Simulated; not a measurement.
# K4Se4Cd2, PBE: a self-consistent calculation at fixed positions

Program: an electronic-structure code (development build), plane waves with its own PAW datasets. The cell is a known structure type with other elements put in, then strained and with its atoms displaced. It was generated, and needn't be a real material.

## Input

Lengths are in Å, energies in eV and positions fractional. Keys for the starting density, mixing and convergence are left out.

```yaml
crystal:
  lattice:
    - [0.001237, -0.009948, 6.712839]
    - [7.458143, 0.006952, 0.001376]
    - [3.734852, 6.86272, -3.365922]
  atoms:
    - { symbol: K, position: [0.168903, 0.15783, 0.27887] }
    - { symbol: K, position: [0.848723, 0.80998, 0.706272] }
    - { symbol: K, position: [0.35696, 0.486207, 0.720209] }
    - { symbol: K, position: [0.649782, 0.527307, 0.264419] }
    - { symbol: Se, position: [0.900203, 0.320081, 0.794867] }
    - { symbol: Se, position: [0.08046, 0.720695, 0.185458] }
    - { symbol: Se, position: [0.580341, 0.095884, 0.16528] }
    - { symbol: Se, position: [0.409914, 0.884565, 0.815682] }
    - { symbol: Cd, position: [0.281362, 0.017653, 0.982784] }
    - { symbol: Cd, position: [0.733923, 0.006629, 0.993085] }
kpoints:
  mp_grid: { grid: [3, 3, 3], shift: [0.5, 0.0, 0.5] }
magnetization:
  spin_polarized: false
scf:
  occupations: { method: fermi_dirac }
  lower_state_search: "off"
hamiltonian:
  pseudopotentials: { kind: paw }
  xc: pbe
basis:
  ecutwfc: 420
```

## Result

- Free energy: -44544.4927 eV per cell, -4454.4493 eV per atom (its zero depends on the PAW datasets)
- Energy extrapolated to zero smearing: -44544.4927 eV per cell
- Valence electrons: 140
- k-points at the start of the run: 14
- Spin: not polarised

Electrons near each atom are the smooth valence density's integral over a sphere (radii in Å: K 1.40, Se 1.40, Cd 1.40). The spheres may overlap, only waves up to 11 Å⁻¹ are summed, and the values aren't ionic charges.

| Atom | Electrons |
|---|---|
| K 1 | 7.81 |
| K 2 | 7.81 |
| K 3 | 7.82 |
| K 4 | 7.82 |
| Se 5 | 14.98 |
| Se 6 | 15.01 |
| Se 7 | 15.37 |
| Se 8 | 15.16 |
| Cd 9 | 19.03 |
| Cd 10 | 18.98 |

Long-wave Fourier components of the smooth valence density, as its integral over the cell times exp(-iG·r), in electrons:

| h k l | d, Å | Re | Im |
|---|---|---|---|
| 0 0 1 | 6.854 | 54.4 | 3.96 |
| 0 1 1 | 6.556 | 43.5 | -4.41 |
| 0 1 0 | 6.546 | 42.1 | 1.22 |
| 1 0 -1 | 6.036 | -7.99 | 1.17 |
| 1 0 0 | 6.022 | -6.74 | 0.72 |
| 1 1 0 | 4.990 | -9.30 | -1.41 |
| 1 -1 -1 | 4.989 | -0.63 | 2.95 |
| 1 -1 -2 | 4.040 | 16.4 | 3.20 |
| 1 1 -1 | 4.036 | -31.7 | 2.16 |
| 1 1 1 | 4.032 | 17.2 | 2.05 |
| 1 -1 0 | 4.027 | -27.6 | -4.84 |
| 0 1 2 | 3.900 | 39.0 | -1.64 |
| 0 1 -1 | 3.893 | 37.9 | 0.64 |
| 1 0 -2 | 3.783 | -12.5 | 1.96 |

This state isn't known to be the ground state.
